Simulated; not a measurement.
# NGeCa3, a composed functional: a self-consistent calculation at fixed positions

Program: an electronic-structure code (development build), plane waves with its own PAW datasets. The cell is a known structure type with other elements put in, then strained and with its atoms displaced. It was generated, and needn't be a real material.

## Input

Lengths are in Å, energies in eV and positions fractional. Keys for the starting density, mixing and convergence are left out.

```yaml
crystal:
  lattice:
    - [4.832415, 0.013711, 0.029083]
    - [0.013711, 4.857511, 0.043827]
    - [0.029083, 0.043827, 4.926985]
  atoms:
    - { symbol: "N", position: [0.981688, 0.000423, 0.97725] }
    - { symbol: Ge, position: [0.478684, 0.521669, 0.501864] }
    - { symbol: Ca, position: [0.990791, 0.514181, 0.52533] }
    - { symbol: Ca, position: [0.546359, 0.985745, 0.498239] }
    - { symbol: Ca, position: [0.479456, 0.547878, 0.040091] }
kpoints:
  mp_grid: { grid: [4, 4, 4], shift: [0.5, 0.0, 0.5] }
magnetization:
  spin_polarized: false
scf:
  occupations: { method: fermi_dirac }
  lower_state_search: "off"
hamiltonian:
  pseudopotentials: { kind: paw }
  xc: { exchange: r2scan, correlation: pbe }
basis:
  ecutwfc: 500
```

## Result

- Free energy: -10146.2326 eV per cell, -2029.2465 eV per atom (its zero depends on the PAW datasets)
- Energy extrapolated to zero smearing: -10146.1725 eV per cell
- Valence electrons: 49
- k-points at the start of the run: 32
- Spin: not polarised

Electrons near each atom are the smooth valence density's integral over a sphere (radii in Å: N 1.02, Ge 1.40, Ca 1.40). The spheres may overlap, only waves up to 11 Å⁻¹ are summed, and the values aren't ionic charges.

| Atom | Electrons |
|---|---|
| N 1 | 4.32 |
| Ge 2 | 13.92 |
| Ca 3 | 8.76 |
| Ca 4 | 8.76 |
| Ca 5 | 8.74 |

Long-wave Fourier components of the smooth valence density, as its integral over the cell times exp(-iG·r), in electrons:

| h k l | d, Å | Re | Im |
|---|---|---|---|
| 0 0 1 | 4.926 | -15.6 | 0.00 |
| 0 1 0 | 4.857 | -14.8 | 5.29 |
| 1 0 0 | 4.832 | -14.8 | 0.52 |
| 0 1 1 | 3.490 | 9.08 | 0.07 |
| 1 0 1 | 3.470 | 8.07 | 1.99 |
| 1 1 0 | 3.435 | 8.42 | 0.74 |
| 1 0 -1 | 3.429 | 8.60 | -4.05 |
| 0 1 -1 | 3.428 | 8.28 | -1.69 |
| 1 -1 0 | 3.416 | 7.90 | 7.25 |
| 1 1 1 | 2.846 | 9.11 | -3.30 |
| 1 -1 -1 | 2.813 | 8.31 | 0.25 |
| 1 -1 1 | 2.802 | 9.48 | -2.65 |
| 1 1 -1 | 2.790 | 9.48 | -0.16 |
| 0 0 2 | 2.463 | 24.3 | -2.92 |

This state isn't known to be the ground state.
